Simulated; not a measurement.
# FeSnCu2S4, PBE: a self-consistent calculation at fixed positions

Program: an electronic-structure code (development build), plane waves with its own PAW datasets. The cell is disordered. It was generated, and needn't be a real material.

## Input

Lengths are in Å, energies in eV and positions fractional. Keys for the starting density, mixing and convergence are left out.

```yaml
crystal:
  lattice:
    - [5.77593, -0.215, -0.330078]
    - [0.400481, 6.172462, -0.296897]
    - [0.467808, -0.348749, 5.056849]
  atoms:
    - { symbol: Fe, position: [0.598325, 0.608596, 0.856302] }
    - { symbol: Sn, position: [0.098779, 0.729621, 0.787413] }
    - { symbol: Cu, position: [0.906786, 0.929402, 0.32159] }
    - { symbol: Cu, position: [0.631589, 0.34851, 0.320927] }
    - { symbol: S, position: [0.766768, 0.088284, 0.848351] }
    - { symbol: S, position: [0.187563, 0.531228, 0.257253] }
    - { symbol: S, position: [0.44356, 0.95948, 0.519592] }
    - { symbol: S, position: [0.122458, 0.269773, 0.629908] }
kpoints:
  mp_grid: { grid: [3, 3, 4], shift: [0.0, 0.0, 0.0] }
magnetization:
  spin_polarized: false
scf:
  occupations: { method: fermi_dirac }
  lower_state_search: "off"
hamiltonian:
  pseudopotentials: { kind: paw }
  xc: pbe
basis:
  ecutwfc: 420
```

## Result

- Free energy: -27355.5249 eV per cell, -3419.4406 eV per atom (its zero depends on the PAW datasets)
- Energy extrapolated to zero smearing: -27355.3026 eV per cell
- Valence electrons: 92
- k-points at the start of the run: 19
- Spin: not polarised

Electrons near each atom are the smooth valence density's integral over a sphere (radii in Å: Fe 1.40, Sn 1.40, Cu 1.40, S 1.32). The spheres may overlap, only waves up to 11 Å⁻¹ are summed, and the values aren't ionic charges.

| Atom | Electrons |
|---|---|
| Fe 1 | 14.87 |
| Sn 2 | 12.05 |
| Cu 3 | 18.01 |
| Cu 4 | 17.93 |
| S 5 | 4.99 |
| S 6 | 5.02 |
| S 7 | 4.98 |
| S 8 | 4.98 |

Long-wave Fourier components of the smooth valence density, as the integral over the cell of the density times exp(-iG·r), in electrons:

| h k l | d, Å | Re | Im |
|---|---|---|---|
| 0 1 0 | 6.151 | -3.68 | 8.94 |
| 1 0 0 | 5.782 | 1.78 | 19.4 |
| 0 0 1 | 5.055 | -8.61 | -6.11 |
| 1 1 0 | 4.288 | 28.5 | 14.6 |
| 1 -1 0 | 4.142 | 13.6 | -10.8 |
| 0 1 -1 | 4.138 | 6.65 | 18.0 |
| 1 0 1 | 3.886 | 9.96 | -2.81 |
| 1 0 -1 | 3.730 | -17.8 | 1.79 |
| 0 1 1 | 3.708 | -26.1 | 2.45 |
| 1 -1 1 | 3.382 | -5.26 | -0.97 |
| 1 1 -1 | 3.348 | -19.5 | 6.49 |
| 1 1 1 | 3.197 | 15.1 | -21.4 |
| 0 2 0 | 3.076 | 2.18 | 10.4 |
| 1 -1 -1 | 3.051 | 8.71 | 9.79 |

This state isn't known to be the ground state. Spin polarisation was switched off, and a magnetic state may lie much lower.
